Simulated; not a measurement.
# ReZnSr2O6, PBE +U: a self-consistent calculation at fixed positions

Program: an electronic-structure code (development build), plane waves with its own PAW datasets. The cell is a known structure type with other elements put in, at an estimated volume. It was generated, and needn't be a real material.

## Input

Lengths are in Å, energies in eV and positions fractional. Keys for the starting density, mixing and convergence are left out.

```yaml
crystal:
  lattice:
    - [0.0, 4.02422928, 4.02422928]
    - [4.02422928, 0.0, 4.02422928]
    - [4.02422928, 4.02422928, 0.0]
  atoms:
    - { symbol: Re, position: [0.0, 0.0, 0.0], spin: 1.0 }
    - { symbol: Zn, position: [0.5, 0.5, 0.5] }
    - { symbol: Sr, position: [0.25, 0.25, 0.25] }
    - { symbol: Sr, position: [0.75, 0.75, 0.75] }
    - { symbol: O, position: [0.763404475, 0.236595525, 0.236595525] }
    - { symbol: O, position: [0.236595525, 0.763404475, 0.763404475] }
    - { symbol: O, position: [0.236595525, 0.763404475, 0.236595525] }
    - { symbol: O, position: [0.763404475, 0.236595525, 0.763404475] }
    - { symbol: O, position: [0.236595525, 0.236595525, 0.763404475] }
    - { symbol: O, position: [0.763404475, 0.763404475, 0.236595525] }
kpoints:
  mp_grid: { grid: [4, 4, 4], shift: [0.0, 0.0, 0.0] }
magnetization:
  spin_polarized: true
scf:
  occupations: { method: fermi_dirac, width: 0.0133 }
hamiltonian:
  pseudopotentials: { kind: paw }
  xc: pbe
  hubbard:
    projectors: all-electron-ortho-atomic
    sites: [{ species: Re, l: d, u_eff: 2.35 }]
basis:
  ecutwfc: 420
```

## Result

- Free energy: -24683.9445 eV per cell, -2468.3945 eV per atom (its zero depends on the PAW datasets)
- Energy extrapolated to zero smearing: -24683.9445 eV per cell
- Valence electrons: 83
- k-points at the start of the run: 36 (the crystal's symmetry wasn't imposed)
- Spin: collinear
- Total spin moment of the cell: about 1.0 μB

Electrons near each atom are the smooth valence density's integral over a sphere (radii in Å: Re 1.40, Zn 1.40, Sr 1.40, O 0.95). The spheres may overlap, only waves up to 11 Å⁻¹ are summed, and the values aren't ionic charges. The spin moments are the program's own, from other spheres that don't overlap.

| Atom | Electrons | Spin moment, μB |
|---|---|---|
| Re 1 | 14.82 | 0.45 |
| Zn 2 | 11.43 | 0.00 |
| Sr 3 | 7.96 | 0.01 |
| Sr 4 | 7.96 | 0.01 |
| O 5 | 5.74 | 0.02 |
| O 6 | 5.74 | 0.02 |
| O 7 | 5.74 | 0.02 |
| O 8 | 5.74 | 0.02 |
| O 9 | 5.74 | 0.02 |
| O 10 | 5.74 | 0.02 |

Eigenvalues of the Hubbard occupation matrices (spin up; spin down):

- Re 1 5d: 0.43 0.43 0.48 0.48 0.92; 0.36 0.40 0.40 0.42 0.42

Long-wave Fourier components of the smooth valence density, as its integral over the cell times exp(-iG·r), in electrons:

| h k l | d, Å | Re | Im |
|---|---|---|---|
| 0 0 1 | 4.647 | 3.81 | 0.00 |
| 0 1 0 | 4.647 | 3.79 | 0.00 |
| 1 0 0 | 4.647 | 3.81 | 0.00 |
| 1 1 1 | 4.647 | 3.81 | 0.00 |
| 0 1 1 | 4.024 | 18.0 | 0.00 |
| 1 0 1 | 4.024 | 18.0 | 0.00 |
| 1 1 0 | 4.024 | 18.0 | 0.00 |
| 0 1 -1 | 2.846 | 15.8 | 0.00 |
| 1 0 -1 | 2.846 | 15.9 | 0.00 |
| 1 1 2 | 2.846 | 15.9 | 0.00 |
| 1 -1 0 | 2.846 | 15.8 | 0.00 |
| 1 2 1 | 2.846 | 15.8 | 0.00 |
| 2 1 1 | 2.846 | 15.9 | 0.00 |
| 1 1 -1 | 2.427 | -1.86 | 0.00 |

This state isn't known to be the ground state.
